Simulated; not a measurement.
# Cs2Hg2F5, r2SCAN: a self-consistent calculation at fixed positions

Program: an electronic-structure code (development build), plane waves with its own PAW datasets. The cell is a crystal's, with a point defect. It was generated, and needn't be a real material.

## Input

Lengths are in Å, energies in eV and positions fractional. Keys for the starting density, mixing and convergence are left out.

```yaml
crystal:
  lattice:
    - [4.423649, -0.058972, -4.497612]
    - [-0.013457, 4.502351, 0.045514]
    - [4.451427, 0.032057, 4.52539]
  atoms:
    - { symbol: Cs, position: [0.020327, 0.019644, 0.998003] }
    - { symbol: Cs, position: [0.489453, 0.038014, 0.481977] }
    - { symbol: Hg, position: [0.009868, 0.526731, 0.474711] }
    - { symbol: Hg, position: [0.5151, 0.467922, 0.981138] }
    - { symbol: F, position: [0.232082, 0.479982, 0.730725] }
    - { symbol: F, position: [0.02564, 0.00903, 0.545247] }
    - { symbol: F, position: [0.450792, 0.007218, 0.023967] }
    - { symbol: F, position: [0.228778, 0.549415, 0.2214] }
    - { symbol: F, position: [0.764772, 0.49784, 0.740673] }
kpoints:
  mp_grid: { grid: [3, 4, 3], shift: [0.5, 0.0, 0.0] }
magnetization:
  spin_polarized: false
scf:
  occupations: { method: gaussian, width: 0.1411 }
  lower_state_search: "off"
hamiltonian:
  pseudopotentials: { kind: paw }
  xc: r2scan
basis:
  ecutwfc: 500
```

## Result

- Free energy: -43079.1808 eV per cell, -4786.5756 eV per atom (its zero depends on the PAW datasets)
- Energy extrapolated to zero smearing: -43079.1729 eV per cell
- Valence electrons: 93
- k-points at the start of the run: 19
- Spin: not polarised

Electrons near each atom are the smooth valence density's integral over a sphere (radii in Å: Cs 1.40, Hg 1.40, F 0.96). The spheres may overlap, only waves up to 11 Å⁻¹ are summed, and the values aren't ionic charges.

| Atom | Electrons |
|---|---|
| Cs 1 | 6.71 |
| Cs 2 | 6.69 |
| Hg 3 | 18.54 |
| Hg 4 | 18.50 |
| F 5 | 6.73 |
| F 6 | 6.70 |
| F 7 | 6.71 |
| F 8 | 6.70 |
| F 9 | 6.68 |

Long-wave Fourier components of the smooth valence density, as its integral over the cell times exp(-iG·r), in electrons:

| h k l | d, Å | Re | Im |
|---|---|---|---|
| 0 0 1 | 6.347 | 0.41 | 6.28 |
| 1 0 0 | 6.307 | 2.55 | -10.5 |
| 1 0 -1 | 4.511 | -26.2 | 1.01 |
| 0 1 0 | 4.502 | -26.8 | -2.02 |
| 1 0 1 | 4.437 | -39.3 | -0.08 |
| 1 -1 0 | 3.696 | -3.11 | -4.28 |
| 0 1 1 | 3.689 | 3.63 | -9.57 |
| 0 1 -1 | 3.655 | -3.01 | 1.07 |
| 1 1 0 | 3.632 | -0.48 | 7.27 |
| 1 -1 -1 | 3.219 | 16.0 | -10.5 |
| 0 0 2 | 3.173 | 25.4 | -0.82 |
| 1 -1 1 | 3.170 | 25.5 | 5.93 |
| 1 1 -1 | 3.155 | 15.3 | -6.12 |
| 2 0 0 | 3.153 | 25.5 | -4.66 |

This state isn't known to be the ground state.
